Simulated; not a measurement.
# Fe2Ti2O6, PBE +U: a self-consistent calculation at fixed positions

Program: an electronic-structure code (development build), plane waves with its own PAW datasets. The cell matches entry 9000911 of the Crystallography Open Database, at 1.031 times its volume per atom.

## Input

Lengths are in Å, energies in eV and positions fractional. Keys for the starting density, mixing and convergence are left out.

```yaml
crystal:
  lattice:
    - [2.57022685, 1.48392228, 4.7453613]
    - [-2.57022685, 1.48392228, 4.7453613]
    - [0.0, -2.96784456, 4.7453613]
  atoms:
    - { symbol: Fe, position: [0.35542, 0.35542, 0.35542] }
    - { symbol: Fe, position: [0.64458, 0.64458, 0.64458] }
    - { symbol: Ti, position: [0.14645, 0.14645, 0.14645] }
    - { symbol: Ti, position: [0.85355, 0.85355, 0.85355] }
    - { symbol: O, position: [0.5623, 0.95085, 0.2214] }
    - { symbol: O, position: [0.2214, 0.5623, 0.95085] }
    - { symbol: O, position: [0.95085, 0.2214, 0.5623] }
    - { symbol: O, position: [0.4377, 0.04915, 0.7786] }
    - { symbol: O, position: [0.7786, 0.4377, 0.04915] }
    - { symbol: O, position: [0.04915, 0.7786, 0.4377] }
kpoints:
  mp_grid: { grid: [4, 4, 4], shift: [0.0, 0.0, 0.0] }
magnetization:
  spin_polarized: true
scf:
  occupations: { method: fermi_dirac, width: 0.026 }
hamiltonian:
  pseudopotentials: { kind: paw }
  xc: pbe
  hubbard:
    projectors: all-electron-ortho-atomic
    sites:
      - { species: Fe, l: d, u_eff: 2.74 }
      - { species: Ti, l: d, u_eff: 2.34 }
basis:
  ecutwfc: 420
```

## Result

- Free energy: -17366.4065 eV per cell, -1736.6407 eV per atom (its zero depends on the PAW datasets)
- Energy extrapolated to zero smearing: -17366.4065 eV per cell
- Valence electrons: 92
- k-points at the start of the run: 36 (the crystal's symmetry wasn't imposed)
- Spin: collinear
- Total spin moment of the cell: about 8.0 μB

Electrons near each atom are the smooth valence density's integral over a sphere (radii in Å: Fe 1.40, Ti 1.40, O 0.95). The spheres may overlap, only waves up to 11 Å⁻¹ are summed, and the values aren't ionic charges. The spin moments are the program's own, from other spheres that don't overlap.

| Atom | Electrons | Spin moment, μB |
|---|---|---|
| Fe 1 | 15.30 | 3.40 |
| Fe 2 | 15.30 | 3.40 |
| Ti 3 | 11.84 | 0.07 |
| Ti 4 | 11.84 | 0.07 |
| O 5 | 5.75 | 0.05 |
| O 6 | 5.74 | 0.04 |
| O 7 | 5.75 | 0.05 |
| O 8 | 5.74 | 0.04 |
| O 9 | 5.75 | 0.05 |
| O 10 | 5.74 | 0.04 |

Long-wave Fourier components of the smooth valence density, as its integral over the cell times exp(-iG·r), in electrons:

| h k l | d, Å | Re | Im |
|---|---|---|---|
| 1 1 1 | 4.745 | 4.37 | 0.00 |
| 0 0 1 | 4.249 | -3.22 | 0.04 |
| 0 1 0 | 4.249 | -3.21 | -0.03 |
| 1 0 0 | 4.249 | -3.19 | -0.01 |
| 1 1 0 | 3.774 | -13.7 | 0.06 |
| 0 1 1 | 3.774 | -13.7 | -0.02 |
| 1 0 1 | 3.774 | -13.7 | -0.04 |
| 1 1 2 | 2.780 | -28.3 | 0.07 |
| 1 2 1 | 2.780 | -28.3 | -0.06 |
| 2 1 1 | 2.780 | -28.2 | -0.03 |
| 0 1 -1 | 2.570 | 21.6 | 0.01 |
| 1 0 -1 | 2.570 | 21.5 | 0.01 |
| 1 -1 0 | 2.570 | 21.5 | 0.00 |
| 2 2 1 | 2.399 | 0.91 | 0.17 |

This state isn't known to be the ground state.
